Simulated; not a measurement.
# Pb2V6, r2SCAN with spin-orbit coupling: a self-consistent calculation at fixed positions

Program: an electronic-structure code (development build), plane waves with its own PAW datasets. The cell is strained, with displaced atoms. It was generated, and needn't be a real material.

## Input

Lengths are in Å, energies in eV and positions fractional. Keys for the starting density, mixing and convergence are left out.

```yaml
crystal:
  lattice:
    - [4.961312, -0.103574, 0.075821]
    - [-0.103574, 4.835286, 0.063932]
    - [0.075821, 0.063932, 4.975303]
  atoms:
    - { symbol: Pb, position: [0.975069, 0.00198, 0.997397] }
    - { symbol: Pb, position: [0.518998, 0.500259, 0.504431] }
    - { symbol: V, position: [0.244596, 0.984271, 0.504585] }
    - { symbol: V, position: [0.498734, 0.76323, 0.005316] }
    - { symbol: V, position: [0.75089, 0.003698, 0.490767] }
    - { symbol: V, position: [0.507056, 0.266932, 0.992396] }
    - { symbol: V, position: [0.01175, 0.490838, 0.752247] }
    - { symbol: V, position: [0.999789, 0.504474, 0.26878] }
kpoints:
  mp_grid: { grid: [4, 4, 4], shift: [0.5, 0.5, 0.0] }
magnetization:
  noncollinear: true
  spin_orbit: true
scf:
  occupations: { method: fermi_dirac, width: 0.0141 }
hamiltonian:
  pseudopotentials: { kind: paw_fr }
  xc: r2scan
basis:
  ecutwfc: 500
```

## Result

- Free energy: -41270.1451 eV per cell, -5158.7681 eV per atom (its zero depends on the PAW datasets)
- Energy extrapolated to zero smearing: -41270.1415 eV per cell
- Valence electrons: 106
- k-points at the start of the run: 32
- Spin: spinor wavefunctions, with every site's spin moment under 0.01 μB

Electrons near each atom are the smooth valence density's integral over a sphere (radii in Å: Pb 1.40, V 1.40). The spheres may overlap, only waves up to 11 Å⁻¹ are summed, and the values aren't ionic charges.

| Atom | Electrons |
|---|---|
| Pb 1 | 12.66 |
| Pb 2 | 12.67 |
| V 3 | 12.35 |
| V 4 | 12.43 |
| V 5 | 12.46 |
| V 6 | 12.43 |
| V 7 | 12.42 |
| V 8 | 12.41 |

Long-wave Fourier components of the smooth valence density, as the integral over the cell of the density times exp(-iG·r), in electrons:

| h k l | d, Å | Re | Im |
|---|---|---|---|
| 0 0 1 | 4.972 | -1.14 | 0.40 |
| 1 0 0 | 4.956 | 0.36 | 2.61 |
| 0 1 0 | 4.831 | -0.28 | 0.41 |
| 1 0 1 | 3.567 | -1.19 | 0.47 |
| 1 -1 0 | 3.536 | -2.33 | 1.42 |
| 0 1 1 | 3.513 | 1.16 | -1.36 |
| 1 0 -1 | 3.456 | -4.17 | 0.83 |
| 0 1 -1 | 3.419 | -1.98 | -0.33 |
| 1 1 0 | 3.388 | 0.71 | 0.60 |
| 1 -1 1 | 2.885 | 1.32 | 2.46 |
| 1 -1 -1 | 2.878 | 1.18 | 1.72 |
| 1 1 1 | 2.854 | 0.26 | 2.08 |
| 1 1 -1 | 2.748 | -0.02 | 1.32 |
| 0 0 2 | 2.486 | 26.5 | 2.37 |

A later search on this cell and these settings reached a lower state, so the state above isn't the ground state.
